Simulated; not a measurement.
# Y3Ag3Mg3, RPBE: a self-consistent calculation at fixed positions

Program: an electronic-structure code (development build), plane waves with its own PAW datasets. The cell is strained, with displaced atoms. It was generated, and needn't be a real material.

## Input

Lengths are in Å, energies in eV and positions fractional. Keys for the starting density, mixing and convergence are left out.

```yaml
crystal:
  lattice:
    - [3.882673, 6.698561, -0.047792]
    - [-3.81507, 6.65953, -0.015617]
    - [-0.017379, -0.019774, 4.172705]
  atoms:
    - { symbol: "Y", position: [0.586184, 0.413738, 0.543906] }
    - { symbol: "Y", position: [0.428704, 0.991206, 0.463118] }
    - { symbol: "Y", position: [0.985991, 0.57902, 0.466892] }
    - { symbol: Ag, position: [0.331873, 0.321261, 0.87798] }
    - { symbol: Ag, position: [0.688631, 0.667214, 0.029052] }
    - { symbol: Ag, position: [0.01657, 0.99792, 0.470489] }
    - { symbol: Mg, position: [0.214285, 0.770659, 0.977137] }
    - { symbol: Mg, position: [0.759152, 0.014206, 0.050452] }
    - { symbol: Mg, position: [0.029729, 0.226583, 0.004717] }
kpoints:
  mp_grid: { grid: [3, 3, 4], shift: [0.5, 0.0, 0.0] }
magnetization:
  spin_polarized: false
scf:
  occupations: { method: fermi_dirac }
  lower_state_search: "off"
hamiltonian:
  pseudopotentials: { kind: paw }
  xc: rpbe
basis:
  ecutwfc: 420
```

## Result

- Free energy: -40143.4871 eV per cell, -4460.3875 eV per atom (its zero depends on the PAW datasets)
- Energy extrapolated to zero smearing: -40143.3600 eV per cell
- Valence electrons: 120
- k-points at the start of the run: 19
- Spin: not polarised

Electrons near each atom are the smooth valence density's integral over a sphere (radii in Å: Y 1.40, Ag 1.40, Mg 1.40). The spheres may overlap, only waves up to 11 Å⁻¹ are summed, and the values aren't ionic charges.

| Atom | Electrons |
|---|---|
| Y 1 | 8.76 |
| Y 2 | 8.80 |
| Y 3 | 8.82 |
| Ag 4 | 18.19 |
| Ag 5 | 18.17 |
| Ag 6 | 18.22 |
| Mg 7 | 8.99 |
| Mg 8 | 9.01 |
| Mg 9 | 9.02 |

Long-wave Fourier components of the smooth valence density, as its integral over the cell times exp(-iG·r), in electrons:

| h k l | d, Å | Re | Im |
|---|---|---|---|
| 1 0 0 | 6.698 | 6.75 | -0.76 |
| 1 1 0 | 6.679 | -0.59 | -1.00 |
| 0 1 0 | 6.640 | 6.08 | -1.02 |
| 0 0 1 | 4.173 | 14.1 | 2.21 |
| 2 1 0 | 3.871 | 28.0 | -8.17 |
| 1 -1 0 | 3.849 | 30.1 | -4.19 |
| 1 2 0 | 3.837 | 30.7 | 1.61 |
| 1 0 -1 | 3.561 | -22.6 | 11.0 |
| 1 1 -1 | 3.554 | -6.48 | 1.18 |
| 0 1 1 | 3.537 | -0.23 | -7.71 |
| 0 1 -1 | 3.529 | -22.4 | 11.4 |
| 1 1 1 | 3.524 | -23.3 | -2.33 |
| 1 0 1 | 3.523 | 2.83 | -5.02 |
| 2 0 0 | 3.349 | 1.44 | -5.30 |

This state isn't known to be the ground state.
